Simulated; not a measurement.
# Se2Co2, a composed functional: a self-consistent calculation at fixed positions

Program: an electronic-structure code (development build), plane waves with its own PAW datasets. The cell is strained, with displaced atoms. It was generated, and needn't be a real material.

## Input

Lengths are in Å, energies in eV and positions fractional. Keys for the starting density, mixing and convergence are left out.

```yaml
crystal:
  lattice:
    - [1.723231, 3.005145, -0.016277]
    - [-1.848991, 3.077752, 0.077298]
    - [-0.134417, 0.050608, 5.006267]
  atoms:
    - { symbol: Se, position: [0.285251, 0.346001, 0.265165] }
    - { symbol: Se, position: [0.691617, 0.663712, 0.771432] }
    - { symbol: Co, position: [0.947573, 0.080008, 0.959548] }
    - { symbol: Co, position: [0.017619, 0.015096, 0.494592] }
kpoints:
  mp_grid: { grid: [4, 4, 2], shift: [0, 0, 0] }
magnetization:
  spin_polarized: false
scf:
  occupations: { method: fermi_dirac }
hamiltonian:
  pseudopotentials: { kind: paw }
  xc:
    exchange: pbe
    correlation: pbe
    exx: [{ coeff: 0.233, omega: 0.983 }, { coeff: 0.092 }]
basis:
  ecutwfc: 420
```

## Result

The hybrid ran on the mesh above. Its free energy and density were then corrected to a 6×6×4 mesh, by adding the change that a PBE run showed between the two meshes.

- Free energy: -21188.3046 eV per cell, -5297.0761 eV per atom (its zero depends on the PAW datasets)
- Valence electrons: 66
- k-points at the start of the run: 20
- Spin: not polarised

Electrons near each atom are the smooth valence density's integral over a sphere (radii in Å: Se 1.40, Co 1.39). The spheres may overlap, only waves up to 11 Å⁻¹ are summed, and the values aren't ionic charges.

| Atom | Electrons |
|---|---|
| Se 1 | 15.41 |
| Se 2 | 15.67 |
| Co 3 | 17.51 |
| Co 4 | 17.30 |

Long-wave Fourier components of the smooth valence density, as the integral over the cell of the density times exp(-iG·r), in electrons:

| h k l | d, Å | Re | Im |
|---|---|---|---|
| 0 0 1 | 5.000 | 0.05 | 3.23 |
| 0 1 0 | 3.131 | 12.2 | -7.15 |
| 1 1 0 | 3.039 | 10.9 | -5.45 |
| 1 0 0 | 3.023 | 18.4 | 2.25 |
| 0 1 1 | 2.723 | -17.4 | 0.26 |
| 1 0 -1 | 2.628 | 18.6 | 6.12 |
| 1 1 1 | 2.619 | 14.9 | 1.92 |
| 0 1 -1 | 2.590 | 13.0 | -5.20 |
| 1 1 -1 | 2.576 | -15.6 | -4.45 |
| 1 0 1 | 2.548 | -20.5 | 8.09 |
| 0 0 2 | 2.500 | 2.82 | 10.7 |
| 0 1 2 | 2.009 | 27.0 | -2.26 |
| 1 0 -2 | 1.961 | 23.4 | -1.93 |
| 1 1 2 | 1.949 | 28.2 | -0.12 |

This state isn't known to be the ground state. Spin polarisation was switched off, and a magnetic state may lie much lower.
